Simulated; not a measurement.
# As4CaZn4, r2SCAN: a self-consistent calculation at fixed positions

Program: an electronic-structure code (development build), plane waves with its own PAW datasets. The cell is a crystal's, with a point defect. It was generated, and needn't be a real material.

## Input

Lengths are in Å, energies in eV and positions fractional. Keys for the starting density, mixing and convergence are left out.

```yaml
crystal:
  lattice:
    - [6.321007, 3.583758, 0.096888]
    - [-2.142676, 3.645547, 0.041145]
    - [4.278785, 0.076229, 7.370766]
  atoms:
    - { symbol: As, position: [0.021314, 0.69669, 0.269817] }
    - { symbol: As, position: [0.553366, 0.154189, 0.270258] }
    - { symbol: As, position: [0.459649, 0.912026, 0.775306] }
    - { symbol: As, position: [0.957529, 0.367008, 0.750804] }
    - { symbol: Ca, position: [0.499204, 0.459725, 0.016335] }
    - { symbol: Zn, position: [0.32967, 0.357335, 0.643741] }
    - { symbol: Zn, position: [0.869213, 0.829546, 0.646454] }
    - { symbol: Zn, position: [0.141453, 0.16721, 0.363539] }
    - { symbol: Zn, position: [0.656442, 0.674489, 0.393406] }
kpoints:
  mp_grid: { grid: [3, 5, 3], shift: [0.0, 0.0, 0.0] }
magnetization:
  spin_polarized: false
scf:
  occupations: { method: fermi_dirac }
  lower_state_search: "off"
hamiltonian:
  pseudopotentials: { kind: paw }
  xc: r2scan
basis:
  ecutwfc: 500
```

## Result

- Free energy: -34585.0335 eV per cell, -3842.7815 eV per atom (its zero depends on the PAW datasets)
- Energy extrapolated to zero smearing: -34584.9578 eV per cell
- Valence electrons: 118
- k-points at the start of the run: 23
- Spin: not polarised

Electrons near each atom are the smooth valence density's integral over a sphere (radii in Å: As 1.40, Ca 1.40, Zn 1.40). The spheres may overlap, only waves up to 11 Å⁻¹ are summed, and the values aren't ionic charges.

| Atom | Electrons |
|---|---|
| As 1 | 14.07 |
| As 2 | 14.02 |
| As 3 | 14.00 |
| As 4 | 14.08 |
| Ca 5 | 8.38 |
| Zn 6 | 11.07 |
| Zn 7 | 11.21 |
| Zn 8 | 11.21 |
| Zn 9 | 11.20 |

Long-wave Fourier components of the smooth valence density, as its integral over the cell times exp(-iG·r), in electrons:

| h k l | d, Å | Re | Im |
|---|---|---|---|
| 0 0 1 | 7.340 | -22.1 | 1.44 |
| 1 0 1 | 6.580 | -8.63 | -0.70 |
| 1 0 0 | 6.443 | -4.75 | 1.83 |
| 1 0 2 | 4.109 | -12.0 | -2.66 |
| 0 1 0 | 4.084 | -2.63 | -1.79 |
| 0 1 -1 | 4.042 | -6.14 | -0.62 |
| 1 0 -1 | 4.010 | -11.8 | -1.79 |
| 1 -1 1 | 3.679 | -42.0 | -5.40 |
| 0 0 2 | 3.670 | -41.5 | 8.26 |
| 2 0 1 | 3.632 | -33.5 | 2.84 |
| 1 1 0 | 3.629 | -26.1 | 5.99 |
| 1 -1 0 | 3.294 | 7.90 | -6.70 |
| 1 1 1 | 3.292 | 28.2 | -8.66 |
| 2 0 2 | 3.290 | 3.35 | 0.78 |

This state isn't known to be the ground state.
